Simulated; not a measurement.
# Sn6Gd2, PBE +U: a self-consistent calculation at fixed positions

Program: an electronic-structure code (development build), plane waves with its own PAW datasets. The cell matches entry 1522913 of the Crystallography Open Database, at 0.975 times its volume per atom.

## Input

Lengths are in Å, energies in eV and positions fractional. Keys for the starting density, mixing and convergence are left out.

```yaml
crystal:
  lattice:
    - [-4.31918544, 0.0, 0.0]
    - [0.0, -2.18374136, 10.93085552]
    - [0.0, 2.18374136, 10.93085552]
  atoms:
    - { symbol: Sn, position: [0.5, 0.905, 0.905] }
    - { symbol: Sn, position: [0.0, 0.265, 0.265] }
    - { symbol: Gd, position: [0.5, 0.775, 0.775] }
    - { symbol: Sn, position: [0.5, 0.155, 0.155] }
    - { symbol: Gd, position: [0.0, 0.0, 0.0] }
    - { symbol: Sn, position: [0.0, 0.632, 0.632] }
    - { symbol: Sn, position: [0.5, 0.54, 0.54] }
    - { symbol: Sn, position: [0.0, 0.394, 0.394] }
kpoints:
  mp_grid: { grid: [4, 4, 4], shift: [0.5, 0.5, 0.5] }
magnetization:
  spin_polarized: true
scf:
  occupations: { method: methfessel_paxton, width: 0.0516 }
hamiltonian:
  pseudopotentials: { kind: paw }
  xc: pbe
  hubbard:
    projectors: all-electron-ortho-atomic
    sites: [{ species: Gd, l: f, u_eff: 4.55 }]
basis:
  ecutwfc: 420
```

## Result

- Free energy: -54810.9625 eV per cell, -6851.3703 eV per atom (its zero depends on the PAW datasets)
- Energy extrapolated to zero smearing: -54810.9626 eV per cell
- Valence electrons: 120
- k-points at the start of the run: 12
- Spin: collinear
- Total spin moment of the cell: about 14.4 μB

Electrons near each atom are the smooth valence density's integral over a sphere (radii in Å: Sn 1.40, Gd 1.40). The spheres may overlap, only waves up to 11 Å⁻¹ are summed, and the values aren't ionic charges. The spin moments are the program's own, from other spheres that don't overlap.

| Atom | Electrons | Spin moment, μB |
|---|---|---|
| Sn 1 | 12.42 | 0.01 |
| Sn 2 | 12.43 | -0.02 |
| Gd 3 | 15.77 | 7.06 |
| Sn 4 | 12.21 | -0.01 |
| Gd 5 | 15.80 | 7.12 |
| Sn 6 | 12.26 | -0.01 |
| Sn 7 | 12.31 | 0.01 |
| Sn 8 | 12.27 | -0.01 |

Long-wave Fourier components of the smooth valence density, as its integral over the cell times exp(-iG·r), in electrons:

| h k l | d, Å | Re | Im |
|---|---|---|---|
| 0 1 1 | 10.931 | 1.40 | 1.07 |
| 0 2 2 | 5.465 | 5.27 | 0.46 |
| 1 0 0 | 4.319 | 0.03 | 0.00 |
| 0 0 1 | 4.283 | 3.57 | 3.78 |
| 0 1 0 | 4.283 | 3.57 | 3.78 |
| 1 1 1 | 4.017 | 7.63 | 2.50 |
| 1 -1 -1 | 4.017 | 7.63 | -2.50 |
| 0 1 2 | 3.746 | 2.49 | 9.44 |
| 0 2 1 | 3.746 | 2.49 | 9.44 |
| 0 3 3 | 3.644 | -6.19 | 7.46 |
| 1 2 2 | 3.389 | 2.03 | 4.44 |
| 1 -2 -2 | 3.389 | 2.03 | -4.44 |
| 0 2 3 | 3.090 | 17.4 | 12.0 |
| 0 3 2 | 3.090 | 17.4 | 12.0 |

This state isn't known to be the ground state.
